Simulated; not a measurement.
# VO, PBE +U: a self-consistent calculation at fixed positions

Program: an electronic-structure code (development build), plane waves with its own PAW datasets. The cell is a known structure type with other elements put in, at an estimated volume. It was generated, and needn't be a real material.

## Input

Lengths are in Å, energies in eV and positions fractional. Keys for the starting density, mixing and convergence are left out.

```yaml
crystal:
  lattice:
    - [0.0, 2.19827968, 2.19827968]
    - [2.19827968, 0.0, 2.19827968]
    - [2.19827968, 2.19827968, 0.0]
  atoms:
    - { symbol: V, position: [0.0, 0.0, 0.0], spin: 2.0 }
    - { symbol: O, position: [0.5, 0.5, 0.5] }
kpoints:
  mp_grid: { grid: [7, 7, 7], shift: [0.0, 0.0, 0.0] }
magnetization:
  spin_polarized: true
scf:
  occupations: { method: fermi_dirac }
hamiltonian:
  pseudopotentials: { kind: paw }
  xc: pbe
  hubbard:
    sites: [{ species: V, l: d, u_eff: 2.64 }]
    projectors: all-electron-ortho-atomic
basis:
  ecutwfc: 420
```

## Result

- Free energy: -3479.1908 eV per cell, -1739.5954 eV per atom (its zero depends on the PAW datasets)
- Energy extrapolated to zero smearing: -3479.1906 eV per cell
- Valence electrons: 19
- k-points at the start of the run: 20
- Spin: collinear
- Total spin moment of the cell: about 3.0 μB

Electrons near each atom are the smooth valence density's integral over a sphere (radii in Å: V 1.40, O 0.95). The spheres may overlap, only waves up to 11 Å⁻¹ are summed, and the values aren't ionic charges. The spin moments are the program's own, from other spheres that don't overlap.

| Atom | Electrons | Spin moment, μB |
|---|---|---|
| V 1 | 12.22 | 2.31 |
| O 2 | 5.74 | 0.06 |

Eigenvalues of the Hubbard occupation matrices (spin up; spin down):

- V 1 3d: 0.14 0.14 0.99 0.99 0.99; 0.04 0.04 0.04 0.12 0.12

Long-wave Fourier components of the smooth valence density, as its integral over the cell times exp(-iG·r), in electrons:

| h k l | d, Å | Re | Im |
|---|---|---|---|
| 0 0 1 | 2.538 | 3.44 | 0.00 |
| 0 1 0 | 2.538 | 3.44 | 0.00 |
| 1 0 0 | 2.538 | 3.44 | 0.00 |
| 1 1 1 | 2.538 | 3.44 | 0.00 |
| 0 1 1 | 2.198 | 9.88 | 0.00 |
| 1 0 1 | 2.198 | 9.88 | 0.00 |
| 1 1 0 | 2.198 | 9.88 | 0.00 |
| 0 1 -1 | 1.554 | 6.03 | 0.00 |
| 1 0 -1 | 1.554 | 6.03 | 0.00 |
| 1 1 2 | 1.554 | 6.03 | 0.00 |
| 1 2 1 | 1.554 | 6.03 | 0.00 |
| 1 -1 0 | 1.554 | 6.03 | 0.00 |
| 2 1 1 | 1.554 | 6.03 | 0.00 |
| 0 1 2 | 1.326 | 1.61 | 0.00 |

This state isn't known to be the ground state.
